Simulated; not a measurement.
# Rh3Si2Lu, PBE: a self-consistent calculation at fixed positions

Program: an electronic-structure code (development build), plane waves with its own PAW datasets. The cell is a known structure type with other elements put in, then strained and with its atoms displaced. It was generated, and needn't be a real material.

## Input

Lengths are in Å, energies in eV and positions fractional. Keys for the starting density, mixing and convergence are left out.

```yaml
crystal:
  lattice:
    - [5.853468, 0.04069, -0.145439]
    - [2.891477, -5.111613, -0.241748]
    - [0.137315, -0.11257, -3.320274]
  atoms:
    - { symbol: Rh, position: [0.477778, 0.526246, 0.501648] }
    - { symbol: Rh, position: [0.004149, 0.487553, 0.479581] }
    - { symbol: Si, position: [0.346564, 0.345102, 0.983511] }
    - { symbol: Si, position: [0.677995, 0.625523, 0.956479] }
    - { symbol: Lu, position: [0.980447, 0.963779, 0.99432] }
    - { symbol: Rh, position: [0.551245, 0.014298, 0.468367] }
kpoints:
  mp_grid: { grid: [4, 4, 5], shift: [0.0, 0.5, 0.0] }
magnetization:
  spin_polarized: false
scf:
  occupations: { method: fermi_dirac }
  lower_state_search: "off"
hamiltonian:
  pseudopotentials: { kind: paw }
  xc: pbe
basis:
  ecutwfc: 420
```

## Result

- Free energy: -35216.8006 eV per cell, -5869.4668 eV per atom (its zero depends on the PAW datasets)
- Energy extrapolated to zero smearing: -35216.7561 eV per cell
- Valence electrons: 84
- k-points at the start of the run: 40
- Spin: not polarised

Electrons near each atom are the smooth valence density's integral over a sphere (radii in Å: Rh 1.40, Si 1.40, Lu 1.40). The spheres may overlap, only waves up to 11 Å⁻¹ are summed, and the values aren't ionic charges.

| Atom | Electrons |
|---|---|
| Rh 1 | 16.80 |
| Rh 2 | 16.55 |
| Si 3 | 4.25 |
| Si 4 | 4.08 |
| Lu 5 | 22.77 |
| Rh 6 | 16.45 |

Long-wave Fourier components of the smooth valence density, as its integral over the cell times exp(-iG·r), in electrons:

| h k l | d, Å | Re | Im |
|---|---|---|---|
| 0 1 0 | 5.123 | 3.38 | 4.48 |
| 1 0 0 | 5.113 | 5.13 | 5.02 |
| 1 1 0 | 5.037 | 5.15 | 12.0 |
| 0 0 1 | 3.310 | -13.7 | -2.47 |
| 1 -1 0 | 2.971 | 8.05 | 4.58 |
| 1 2 0 | 2.926 | 6.77 | 17.9 |
| 2 1 0 | 2.921 | 3.62 | -0.88 |
| 1 1 1 | 2.889 | 25.0 | 6.29 |
| 0 1 1 | 2.870 | 24.8 | 3.11 |
| 1 0 1 | 2.811 | 25.3 | 1.46 |
| 1 0 -1 | 2.748 | 24.1 | -0.33 |
| 0 1 -1 | 2.699 | 24.9 | 4.00 |
| 1 1 -1 | 2.658 | 22.3 | -1.09 |
| 0 2 0 | 2.561 | 40.6 | 3.54 |

This state isn't known to be the ground state.
